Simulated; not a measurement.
# Ta2O7K2Sr, PBE: a self-consistent calculation at fixed positions

Program: an electronic-structure code (development build), plane waves with its own PAW datasets. The cell is a slab in vacuum. It was generated, and needn't be a real material.

## Input

Lengths are in Å, energies in eV and positions fractional. Keys for the starting density, mixing and convergence are left out.

```yaml
crystal:
  lattice:
    - [3.99755, 0.0, 0.0]
    - [-0.01432, 3.972243, 0.0]
    - [0.0, 0.0, 27.25622337]
  atoms:
    - { symbol: Ta, position: [0.688754, 0.717434, 0.57508803] }
    - { symbol: Ta, position: [0.705259, 0.728951, 0.42147911] }
    - { symbol: O, position: [0.724216, 0.74247, 0.35455141] }
    - { symbol: O, position: [0.690983, 0.725341, 0.64596774] }
    - { symbol: O, position: [0.702525, 0.721991, 0.50110562] }
    - { symbol: O, position: [0.203294, 0.712757, 0.43015129] }
    - { symbol: O, position: [0.722399, 0.22124, 0.43098598] }
    - { symbol: O, position: [0.16411, 0.719225, 0.57320613] }
    - { symbol: O, position: [0.697887, 0.224385, 0.57168438] }
    - { symbol: K, position: [0.260827, 0.245925, 0.34159547] }
    - { symbol: K, position: [0.14974, 0.198803, 0.65840454] }
    - { symbol: Sr, position: [0.201017, 0.225613, 0.50033582] }
kpoints:
  mp_grid: { grid: [5, 5, 1], shift: [0.0, 0.5, 0.0] }
magnetization:
  spin_polarized: false
scf:
  occupations: { method: fermi_dirac }
hamiltonian:
  pseudopotentials: { kind: paw }
  xc: pbe
basis:
  ecutwfc: 420
efield:
  axis: 3
  dipole_correction: true
```

## Result

- Free energy: -30471.0651 eV per cell, -2539.2554 eV per atom (its zero depends on the PAW datasets)
- Energy extrapolated to zero smearing: -30471.0637 eV per cell
- Valence electrons: 96
- k-points at the start of the run: 13
- Spin: not polarised

Electrons near each atom are the smooth valence density's integral over a sphere (radii in Å: Ta 1.40, O 0.95, K 1.40, Sr 1.40). The spheres may overlap, only waves up to 11 Å⁻¹ are summed, and the values aren't ionic charges.

| Atom | Electrons |
|---|---|
| Ta 1 | 12.01 |
| Ta 2 | 11.97 |
| O 3 | 5.73 |
| O 4 | 5.65 |
| O 5 | 5.76 |
| O 6 | 5.78 |
| O 7 | 5.79 |
| O 8 | 5.80 |
| O 9 | 5.80 |
| K 10 | 7.84 |
| K 11 | 7.85 |
| Sr 12 | 8.04 |

Long-wave Fourier components of the smooth valence density, as the integral over the cell of the density times exp(-iG·r), in electrons:

| h k l | d, Å | Re | Im |
|---|---|---|---|
| 0 0 1 | 27.256 | -77.3 | 0.08 |
| 0 0 2 | 13.628 | 34.5 | -0.14 |
| 0 0 3 | 9.085 | 4.19 | 0.21 |
| 0 0 4 | 6.814 | -19.2 | -0.30 |
| 0 0 5 | 5.451 | 13.3 | 0.39 |
| 0 0 6 | 4.543 | -4.00 | -0.42 |
| 1 0 0 | 3.998 | -3.04 | 14.5 |
| 0 1 0 | 3.972 | -2.15 | 13.8 |
| 1 0 1 | 3.955 | 2.31 | -11.3 |
| 1 0 -1 | 3.955 | 3.59 | -16.1 |
| 0 1 1 | 3.931 | 2.23 | -12.4 |
| 0 1 -1 | 3.931 | 2.40 | -14.0 |
| 0 0 7 | 3.894 | 5.15 | 0.32 |
| 1 0 2 | 3.836 | -1.68 | 7.87 |

This state isn't known to be the ground state.
